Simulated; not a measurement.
# SiBLa2N2Ni2, a composed functional: a self-consistent calculation at fixed positions

Program: an electronic-structure code (development build), plane waves with its own PAW datasets. The cell is a crystal's, with a point defect. It was generated, and needn't be a real material.

## Input

Lengths are in Å, energies in eV and positions fractional. Keys for the starting density, mixing and convergence are left out.

```yaml
crystal:
  lattice:
    - [3.765676, -0.016636, 0.004771]
    - [-0.016636, 3.818005, -0.000587]
    - [0.009772, -0.001202, 7.751781]
  atoms:
    - { symbol: Si, position: [0.757056, 0.763046, 0.436201] }
    - { symbol: B, position: [0.238304, 0.218839, 0.554607] }
    - { symbol: La, position: [0.237625, 0.236257, 0.166949] }
    - { symbol: La, position: [0.737786, 0.758767, 0.84434] }
    - { symbol: "N", position: [0.784075, 0.759227, 0.173755] }
    - { symbol: "N", position: [0.285637, 0.235195, 0.812853] }
    - { symbol: Ni, position: [0.763417, 0.219465, 0.491126] }
    - { symbol: Ni, position: [0.224494, 0.757942, 0.49777] }
kpoints:
  mp_grid: { grid: [5, 5, 3], shift: [0.0, 0.5, 0.0] }
magnetization:
  spin_polarized: false
scf:
  occupations: { method: cold, width: 0.0333 }
  lower_state_search: "off"
hamiltonian:
  pseudopotentials: { kind: paw }
  xc:
    exchange: { pbe: { weight: 1.0, kappa: 0.939, mu: 0.153 } }
    correlation: lda
basis:
  ecutwfc: 420
```

## Result

- Free energy: -25753.4679 eV per cell, -3219.1835 eV per atom (its zero depends on the PAW datasets)
- Energy extrapolated to zero smearing: -25753.4677 eV per cell
- Valence electrons: 75
- k-points at the start of the run: 38
- Spin: not polarised

Electrons near each atom are the smooth valence density's integral over a sphere (radii in Å: Si 1.40, B 1.15, La 1.40, N 1.02, Ni 1.38). The spheres may overlap, only waves up to 11 Å⁻¹ are summed, and the values aren't ionic charges.

| Atom | Electrons |
|---|---|
| Si 1 | 6.28 |
| B 2 | 3.23 |
| La 3 | 8.34 |
| La 4 | 8.30 |
| N 5 | 4.81 |
| N 6 | 4.70 |
| Ni 7 | 18.94 |
| Ni 8 | 18.95 |

Long-wave Fourier components of the smooth valence density, as its integral over the cell times exp(-iG·r), in electrons:

| h k l | d, Å | Re | Im |
|---|---|---|---|
| 0 0 1 | 7.752 | -26.1 | -1.79 |
| 0 0 2 | 3.876 | 22.7 | 2.29 |
| 0 1 0 | 3.818 | 5.62 | 0.30 |
| 1 0 0 | 3.766 | 3.89 | 0.14 |
| 0 1 -1 | 3.425 | -2.39 | 0.58 |
| 0 1 1 | 3.425 | -4.30 | 0.33 |
| 1 0 1 | 3.390 | -3.56 | -1.61 |
| 1 0 -1 | 3.384 | -3.88 | 2.86 |
| 0 1 -2 | 2.720 | 4.15 | 0.66 |
| 0 1 2 | 2.720 | 1.59 | 1.04 |
| 1 0 2 | 2.704 | -0.11 | -0.83 |
| 1 0 -2 | 2.697 | 6.82 | 1.94 |
| 1 -1 0 | 2.693 | -10.4 | -0.36 |
| 1 1 0 | 2.669 | 11.2 | 3.30 |

This state isn't known to be the ground state.
